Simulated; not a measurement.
# Cd3ZnN8Br8, r2SCAN: a self-consistent calculation at fixed positions

Program: an electronic-structure code (development build), plane waves with its own PAW datasets. The cell is a crystal's, with a point defect. It was generated, and needn't be a real material.

## Input

Lengths are in Å, energies in eV and positions fractional. Keys for the starting density, mixing and convergence are left out.

```yaml
crystal:
  lattice:
    - [8.53445, 8.327934, 0.093462]
    - [4.141935, -4.038677, 0.007811]
    - [-0.052692, -0.0376, -7.903179]
  atoms:
    - { symbol: Cd, position: [0.004448, 0.983314, 0.008211] }
    - { symbol: Cd, position: [0.996034, 0.977125, 0.482955] }
    - { symbol: Zn, position: [0.508564, 0.013599, 0.004126] }
    - { symbol: Cd, position: [0.495311, 0.979601, 0.49991] }
    - { symbol: "N", position: [0.117663, 0.713336, 0.02241] }
    - { symbol: "N", position: [0.121868, 0.749624, 0.487227] }
    - { symbol: "N", position: [0.631387, 0.800865, 0.01763] }
    - { symbol: "N", position: [0.645439, 0.726187, 0.504522] }
    - { symbol: "N", position: [0.370109, 0.276596, 0.001594] }
    - { symbol: "N", position: [0.363878, 0.238419, 0.516586] }
    - { symbol: "N", position: [0.872979, 0.247249, 0.020265] }
    - { symbol: "N", position: [0.888982, 0.215157, 0.507223] }
    - { symbol: Br, position: [0.107557, 0.226437, 0.247029] }
    - { symbol: Br, position: [0.123737, 0.235358, 0.745841] }
    - { symbol: Br, position: [0.611786, 0.209832, 0.263365] }
    - { symbol: Br, position: [0.614487, 0.185359, 0.786525] }
    - { symbol: Br, position: [0.376408, 0.752283, 0.237388] }
    - { symbol: Br, position: [0.398707, 0.781308, 0.761091] }
    - { symbol: Br, position: [0.8762, 0.809071, 0.236862] }
    - { symbol: Br, position: [0.883324, 0.775704, 0.756431] }
kpoints:
  mp_grid: { grid: [2, 3, 3], shift: [0.5, 0.5, 0.5] }
magnetization:
  spin_polarized: false
scf:
  occupations: { method: fermi_dirac }
  lower_state_search: "off"
hamiltonian:
  pseudopotentials: { kind: paw }
  xc: r2scan
basis:
  ecutwfc: 500
```

## Result

- Free energy: -53504.7690 eV per cell, -2675.2385 eV per atom (its zero depends on the PAW datasets)
- Energy extrapolated to zero smearing: -53503.9776 eV per cell
- Valence electrons: 168
- k-points at the start of the run: 9
- Spin: not polarised

Electrons near each atom are the smooth valence density's integral over a sphere (radii in Å: Cd 1.40, Zn 1.40, N 1.02, Br 1.40). The spheres may overlap, only waves up to 11 Å⁻¹ are summed, and the values aren't ionic charges.

| Atom | Electrons |
|---|---|
| Cd 1 | 18.91 |
| Cd 2 | 19.27 |
| Zn 3 | 11.50 |
| Cd 4 | 18.73 |
| N 5 | 4.23 |
| N 6 | 4.29 |
| N 7 | 4.23 |
| N 8 | 4.13 |
| N 9 | 4.11 |
| N 10 | 4.17 |
| N 11 | 4.17 |
| N 12 | 4.38 |
| Br 13 | 5.93 |
| Br 14 | 5.86 |
| Br 15 | 5.93 |
| Br 16 | 5.95 |
| Br 17 | 5.87 |
| Br 18 | 5.94 |
| Br 19 | 5.98 |
| Br 20 | 5.92 |

Long-wave Fourier components of the smooth valence density, as its integral over the cell times exp(-iG·r), in electrons:

| h k l | d, Å | Re | Im |
|---|---|---|---|
| 1 0 0 | 11.920 | 8.62 | 0.48 |
| 0 0 1 | 7.902 | -4.91 | -4.68 |
| 1 0 -1 | 6.635 | 5.55 | 5.05 |
| 1 0 1 | 6.539 | 6.01 | -3.14 |
| 2 0 0 | 5.960 | 67.4 | -0.15 |
| 0 1 0 | 5.783 | 71.7 | 5.65 |
| 1 1 0 | 5.255 | 4.38 | 7.09 |
| 1 -1 0 | 5.153 | 7.43 | 2.33 |
| 2 0 -1 | 4.795 | -4.80 | -0.84 |
| 2 0 1 | 4.722 | -6.87 | -5.53 |
| 0 1 -1 | 4.672 | -7.59 | -0.69 |
| 0 1 1 | 4.662 | -5.43 | -5.74 |
| 1 1 -1 | 4.394 | 4.44 | 11.6 |
| 1 1 1 | 4.357 | 6.76 | -0.67 |

This state isn't known to be the ground state.
